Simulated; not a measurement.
# PICa2, r2SCAN: a self-consistent calculation at fixed positions

Program: an electronic-structure code (development build), plane waves with its own PAW datasets. The cell is a known structure type with other elements put in, then strained and with its atoms displaced. It was generated, and needn't be a real material.

## Input

Lengths are in Å, energies in eV and positions fractional. Keys for the starting density, mixing and convergence are left out.

```yaml
crystal:
  lattice:
    - [2.151191, 3.855173, 0.10419]
    - [-2.089209, 3.819387, 0.099765]
    - [-2.102393, 1.460175, 7.224018]
  atoms:
    - { symbol: P, position: [0.479127, 0.071979, 0.467945] }
    - { symbol: I, position: [0.953113, 0.983139, 0.002376] }
    - { symbol: Ca, position: [0.128269, 0.663228, 0.669893] }
    - { symbol: Ca, position: [0.731991, 0.448839, 0.310953] }
kpoints:
  mp_grid: { grid: [5, 5, 3], shift: [0.0, 0.0, 0.5] }
magnetization:
  spin_polarized: false
scf:
  occupations: { method: gaussian, width: 0.0393 }
  lower_state_search: "off"
hamiltonian:
  pseudopotentials: { kind: paw }
  xc: r2scan
basis:
  ecutwfc: 500
```

## Result

- Free energy: -11936.2349 eV per cell, -2984.0587 eV per atom (its zero depends on the PAW datasets)
- Energy extrapolated to zero smearing: -11936.2349 eV per cell
- Valence electrons: 42
- k-points at the start of the run: 38
- Spin: not polarised

Electrons near each atom are the smooth valence density's integral over a sphere (radii in Å: P 1.39, I 1.40, Ca 1.40). The spheres may overlap, only waves up to 11 Å⁻¹ are summed, and the values aren't ionic charges.

| Atom | Electrons |
|---|---|
| P 1 | 4.67 |
| I 2 | 15.16 |
| Ca 3 | 8.43 |
| Ca 4 | 8.56 |

Long-wave Fourier components of the smooth valence density, as the integral over the cell of the density times exp(-iG·r), in electrons:

| h k l | d, Å | Re | Im |
|---|---|---|---|
| 0 0 1 | 7.184 | 3.52 | -1.59 |
| 1 1 0 | 3.739 | 12.8 | 5.99 |
| 1 0 0 | 3.699 | 12.3 | 4.91 |
| 1 1 1 | 3.674 | 0.98 | 2.23 |
| 0 1 1 | 3.647 | 6.23 | 2.65 |
| 0 0 2 | 3.592 | 6.13 | -0.26 |
| 1 0 -1 | 3.500 | 1.88 | -1.33 |
| 0 1 0 | 3.460 | 4.41 | 3.48 |
| 1 0 1 | 3.111 | 19.3 | 7.45 |
| 0 1 2 | 3.077 | 23.2 | -1.89 |
| 1 1 -1 | 3.046 | 19.0 | 3.30 |
| 1 1 2 | 2.945 | 13.1 | 4.72 |
| 1 0 -2 | 2.785 | 12.9 | 5.17 |
| 0 1 -1 | 2.767 | 16.9 | -1.78 |

This state isn't known to be the ground state.
